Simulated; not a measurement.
# AgLi4Pb2, r2SCAN: a self-consistent calculation at fixed positions

Program: an electronic-structure code (development build), plane waves with its own PAW datasets. The cell is a crystal's, with a point defect. It was generated, and needn't be a real material.

## Input

Lengths are in Å, energies in eV and positions fractional. Keys for the starting density, mixing and convergence are left out.

```yaml
crystal:
  lattice:
    - [-3.243401, -0.040389, 3.339156]
    - [3.432518, -0.016147, 3.528274]
    - [0.024242, 6.884547, -0.056537]
  atoms:
    - { symbol: Ag, position: [0.026409, 0.546086, 0.762826] }
    - { symbol: Li, position: [0.011528, 0.476922, 0.312834] }
    - { symbol: Li, position: [0.425887, 0.032158, 0.793761] }
    - { symbol: Pb, position: [0.051613, 0.004871, 0.991131] }
    - { symbol: Pb, position: [0.522499, 0.607698, 0.468328] }
    - { symbol: Li, position: [0.987758, 0.988459, 0.469377] }
    - { symbol: Li, position: [0.533799, 0.547682, 0.011439] }
kpoints:
  mp_grid: { grid: [4, 4, 3], shift: [0.5, 0.5, 0.5] }
magnetization:
  spin_polarized: false
scf:
  occupations: { method: fermi_dirac }
  lower_state_search: "off"
hamiltonian:
  pseudopotentials: { kind: paw }
  xc: r2scan
basis:
  ecutwfc: 500
```

## Result

- Free energy: -32266.4148 eV per cell, -4609.4878 eV per atom (its zero depends on the PAW datasets)
- Energy extrapolated to zero smearing: -32266.3669 eV per cell
- Valence electrons: 59
- k-points at the start of the run: 24
- Spin: not polarised

Electrons near each atom are the smooth valence density's integral over a sphere (radii in Å: Ag 1.40, Li 1.40, Pb 1.40). The spheres may overlap, only waves up to 11 Å⁻¹ are summed, and the values aren't ionic charges.

| Atom | Electrons |
|---|---|
| Ag 1 | 18.03 |
| Li 2 | 2.71 |
| Li 3 | 2.90 |
| Pb 4 | 12.11 |
| Pb 5 | 12.07 |
| Li 6 | 2.49 |
| Li 7 | 2.47 |

Long-wave Fourier components of the smooth valence density, as its integral over the cell times exp(-iG·r), in electrons:

| h k l | d, Å | Re | Im |
|---|---|---|---|
| 0 0 1 | 6.884 | 1.37 | 15.1 |
| 0 1 0 | 4.920 | -13.0 | 11.2 |
| 1 0 0 | 4.653 | 15.5 | -5.05 |
| 0 1 -1 | 4.015 | 16.0 | 3.20 |
| 0 1 1 | 3.991 | 10.2 | -14.0 |
| 1 0 -1 | 3.885 | 10.1 | -17.3 |
| 1 0 1 | 3.825 | 17.4 | 8.41 |
| 0 0 2 | 3.442 | 3.36 | 9.40 |
| 1 1 0 | 3.429 | 1.12 | -4.39 |
| 1 -1 0 | 3.334 | 1.99 | -0.51 |
| 1 1 -1 | 3.090 | 7.37 | 14.6 |
| 1 1 1 | 3.049 | -5.00 | -10.6 |
| 1 -1 -1 | 3.010 | -3.70 | 7.26 |
| 1 -1 1 | 2.991 | 4.01 | -19.8 |

This state isn't known to be the ground state.
